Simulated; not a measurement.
# Cu4Zn2Si2S7Se, a composed functional: a self-consistent calculation at fixed positions

Program: an electronic-structure code (development build), plane waves with its own PAW datasets. The cell is a crystal's, with a point defect. It was generated, and needn't be a real material.

## Input

Lengths are in Å, energies in eV and positions fractional. Keys for the starting density, mixing and convergence are left out.

```yaml
crystal:
  lattice:
    - [7.595993, -0.034141, -0.058839]
    - [-0.029379, 6.52134, -0.020133]
    - [-0.04857, -0.019312, 6.2442]
  atoms:
    - { symbol: Cu, position: [0.231753, 0.210167, 0.336414] }
    - { symbol: Cu, position: [0.259364, 0.860372, 0.821758] }
    - { symbol: Cu, position: [0.748549, 0.194302, 0.347526] }
    - { symbol: Cu, position: [0.760336, 0.864838, 0.863629] }
    - { symbol: Zn, position: [0.000731, 0.35192, 0.807338] }
    - { symbol: Zn, position: [0.514486, 0.613783, 0.380357] }
    - { symbol: Si, position: [0.995601, 0.660941, 0.343028] }
    - { symbol: Si, position: [0.559531, 0.307106, 0.840454] }
    - { symbol: S, position: [0.996027, 0.335606, 0.451607] }
    - { symbol: S, position: [0.489562, 0.649156, 0.962091] }
    - { symbol: S, position: [0.98682, 0.705719, 0.961454] }
    - { symbol: Se, position: [0.518086, 0.284831, 0.501614] }
    - { symbol: S, position: [0.246443, 0.171343, 0.950247] }
    - { symbol: S, position: [0.238655, 0.848489, 0.503892] }
    - { symbol: S, position: [0.736543, 0.143814, 0.950655] }
    - { symbol: S, position: [0.725778, 0.812363, 0.47442] }
kpoints:
  mp_grid: { grid: [3, 3, 3], shift: [0.5, 0.0, 0.0] }
magnetization:
  spin_polarized: false
scf:
  occupations: { method: fermi_dirac }
  lower_state_search: "off"
hamiltonian:
  pseudopotentials: { kind: paw }
  xc: { exchange: r2scan, correlation: pbesol }
basis:
  ecutwfc: 500
```

## Result

- Free energy: -46336.4380 eV per cell, -2896.0274 eV per atom (its zero depends on the PAW datasets)
- Energy extrapolated to zero smearing: -46336.4375 eV per cell
- Valence electrons: 166
- k-points at the start of the run: 14
- Spin: not polarised

Electrons near each atom are the smooth valence density's integral over a sphere (radii in Å: Cu 1.40, Zn 1.40, Si 1.40, S 1.32, Se 1.40). The spheres may overlap, only waves up to 11 Å⁻¹ are summed, and the values aren't ionic charges.

| Atom | Electrons |
|---|---|
| Cu 1 | 18.68 |
| Cu 2 | 19.08 |
| Cu 3 | 18.92 |
| Cu 4 | 19.25 |
| Zn 5 | 11.28 |
| Zn 6 | 11.45 |
| Si 7 | 3.15 |
| Si 8 | 4.03 |
| S 9 | 5.75 |
| S 10 | 5.33 |
| S 11 | 5.50 |
| Se 12 | 15.68 |
| S 13 | 5.43 |
| S 14 | 5.56 |
| S 15 | 6.16 |
| S 16 | 5.47 |

Long-wave Fourier components of the smooth valence density, as its integral over the cell times exp(-iG·r), in electrons:

| h k l | d, Å | Re | Im |
|---|---|---|---|
| 1 0 0 | 7.595 | -8.11 | 4.04 |
| 0 1 0 | 6.521 | 16.6 | -17.9 |
| 0 0 1 | 6.244 | -14.0 | 5.84 |
| 1 -1 0 | 4.970 | 2.95 | 2.97 |
| 1 1 0 | 4.926 | 4.08 | -2.25 |
| 1 0 -1 | 4.860 | 14.5 | -8.92 |
| 1 0 1 | 4.787 | 20.0 | 10.6 |
| 0 1 -1 | 4.524 | 44.4 | 20.8 |
| 0 1 1 | 4.496 | -20.9 | 41.7 |
| 1 -1 -1 | 3.899 | -4.23 | 21.3 |
| 1 1 -1 | 3.895 | -12.5 | 2.31 |
| 1 -1 1 | 3.878 | -0.16 | -4.01 |
| 1 1 1 | 3.840 | -8.22 | -6.02 |
| 2 0 0 | 3.797 | -33.3 | -6.86 |

This state isn't known to be the ground state.
